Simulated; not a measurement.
# NiTa, r2SCAN: a self-consistent calculation at fixed positions

Program: an electronic-structure code (development build), plane waves with its own PAW datasets. The cell is a known structure type with other elements put in, at an estimated volume. It was generated, and needn't be a real material.

## Input

Lengths are in Å, energies in eV and positions fractional. Keys for the starting density, mixing and convergence are left out.

```yaml
crystal:
  lattice:
    - [2.97158, 0.0, 0.0]
    - [0.0, 2.97158, 0.0]
    - [0.0, 0.0, 3.298619]
  atoms:
    - { symbol: Ni, position: [0.0, 0.0, 0.0] }
    - { symbol: Ta, position: [0.5, 0.5, 0.5] }
kpoints:
  mp_grid: { grid: [6, 6, 6], shift: [0.0, 0.0, 0.0] }
magnetization:
  spin_polarized: false
scf:
  occupations: { method: fermi_dirac, width: 0.0299 }
  lower_state_search: "off"
hamiltonian:
  pseudopotentials: { kind: paw }
  xc: r2scan
basis:
  ecutwfc: 500
```

## Result

- Free energy: -15789.7040 eV per cell, -7894.8520 eV per atom (its zero depends on the PAW datasets)
- Energy extrapolated to zero smearing: -15789.6993 eV per cell
- Valence electrons: 31
- k-points at the start of the run: 40
- Spin: not polarised

Electrons near each atom are the smooth valence density's integral over a sphere (radii in Å: Ni 1.38, Ta 1.40). The spheres may overlap, only waves up to 11 Å⁻¹ are summed, and the values aren't ionic charges.

| Atom | Electrons |
|---|---|
| Ni 1 | 18.00 |
| Ta 2 | 11.28 |

Long-wave Fourier components of the smooth valence density, as the integral over the cell of the density times exp(-iG·r), in electrons:

| h k l | d, Å | Re | Im |
|---|---|---|---|
| 0 0 1 | 3.299 | 6.94 | 0.00 |
| 0 1 0 | 2.972 | 7.15 | 0.00 |
| 1 0 0 | 2.972 | 7.15 | 0.00 |
| 0 1 1 | 2.208 | 15.4 | 0.00 |
| 0 1 -1 | 2.208 | 15.4 | 0.00 |
| 1 0 1 | 2.208 | 15.4 | 0.00 |
| 1 0 -1 | 2.208 | 15.4 | 0.00 |
| 1 1 0 | 2.101 | 14.6 | 0.00 |
| 1 -1 0 | 2.101 | 14.6 | 0.00 |
| 1 1 1 | 1.772 | 6.70 | 0.00 |
| 1 1 -1 | 1.772 | 6.70 | 0.00 |
| 1 -1 1 | 1.772 | 6.70 | 0.00 |
| 1 -1 -1 | 1.772 | 6.70 | 0.00 |
| 0 0 2 | 1.649 | 10.9 | 0.00 |

This state isn't known to be the ground state. Spin polarisation was switched off, and a magnetic state may lie much lower.
